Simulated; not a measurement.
# InKRb2F6, a composed functional: a self-consistent calculation at fixed positions

Program: an electronic-structure code (development build), plane waves with its own PAW datasets. The cell matches entry 1529483 of the Crystallography Open Database, at 1.010 times its volume per atom.

## Input

Lengths are in Å, energies in eV and positions fractional. Keys for the starting density, mixing and convergence are left out.

```yaml
crystal:
  lattice:
    - [-3.22146017, 3.22146017, 4.56584827]
    - [3.22146017, -3.22146017, 4.56584827]
    - [3.22146017, 3.22146017, -4.56584827]
  atoms:
    - { symbol: In, position: [0.0, 0.0, 0.0] }
    - { symbol: K, position: [0.5, 0.5, 0.0] }
    - { symbol: Rb, position: [0.75, 0.25, 0.5] }
    - { symbol: Rb, position: [0.25, 0.75, 0.5] }
    - { symbol: F, position: [0.261, 0.807, 0.068] }
    - { symbol: F, position: [0.807, 0.739, 0.546] }
    - { symbol: F, position: [0.739, 0.193, 0.932] }
    - { symbol: F, position: [0.193, 0.261, 0.454] }
    - { symbol: F, position: [0.214, 0.214, 0.0] }
    - { symbol: F, position: [0.786, 0.786, 0.0] }
kpoints:
  mp_grid: { grid: [4, 4, 4], shift: [0.0, 0.0, 0.0] }
magnetization:
  spin_polarized: false
scf:
  occupations: { method: fermi_dirac }
  lower_state_search: "off"
hamiltonian:
  pseudopotentials: { kind: paw }
  xc: { exchange: { rpw86: 0.52, b88: 0.48 }, correlation: pbe }
basis:
  ecutwfc: 420
```

## Result

- Free energy: -18652.6465 eV per cell, -1865.2647 eV per atom (its zero depends on the PAW datasets)
- Energy extrapolated to zero smearing: -18652.6465 eV per cell
- Valence electrons: 82
- k-points at the start of the run: 14
- Spin: not polarised

Electrons near each atom are the smooth valence density's integral over a sphere (radii in Å: In 1.40, K 1.40, Rb 1.40, F 0.96). The spheres may overlap, only waves up to 11 Å⁻¹ are summed, and the values aren't ionic charges.

| Atom | Electrons |
|---|---|
| In 1 | 11.96 |
| K 2 | 7.92 |
| Rb 3 | 7.43 |
| Rb 4 | 7.43 |
| F 5 | 6.71 |
| F 6 | 6.71 |
| F 7 | 6.71 |
| F 8 | 6.71 |
| F 9 | 6.74 |
| F 10 | 6.74 |

Long-wave Fourier components of the smooth valence density, as its integral over the cell times exp(-iG·r), in electrons:

| h k l | d, Å | Re | Im |
|---|---|---|---|
| 1 0 -1 | 5.264 | 9.85 | 0.00 |
| 0 1 0 | 5.264 | 9.85 | 0.00 |
| 0 1 -1 | 5.264 | 9.85 | 0.00 |
| 1 0 0 | 5.264 | 9.85 | 0.00 |
| 1 1 -1 | 4.566 | 18.4 | 0.00 |
| 1 -1 0 | 4.556 | 16.4 | 0.00 |
| 0 0 1 | 4.556 | 16.4 | 0.00 |
| 0 2 -1 | 3.225 | 11.5 | 0.00 |
| 1 1 0 | 3.225 | 11.5 | 0.00 |
| 1 1 -2 | 3.225 | 11.5 | 0.00 |
| 2 0 -1 | 3.225 | 11.5 | 0.00 |
| 1 -1 1 | 3.221 | 13.8 | 0.00 |
| 1 -1 -1 | 3.221 | 13.8 | 0.00 |
| 1 2 -2 | 2.752 | -1.37 | 0.00 |

This state isn't known to be the ground state.
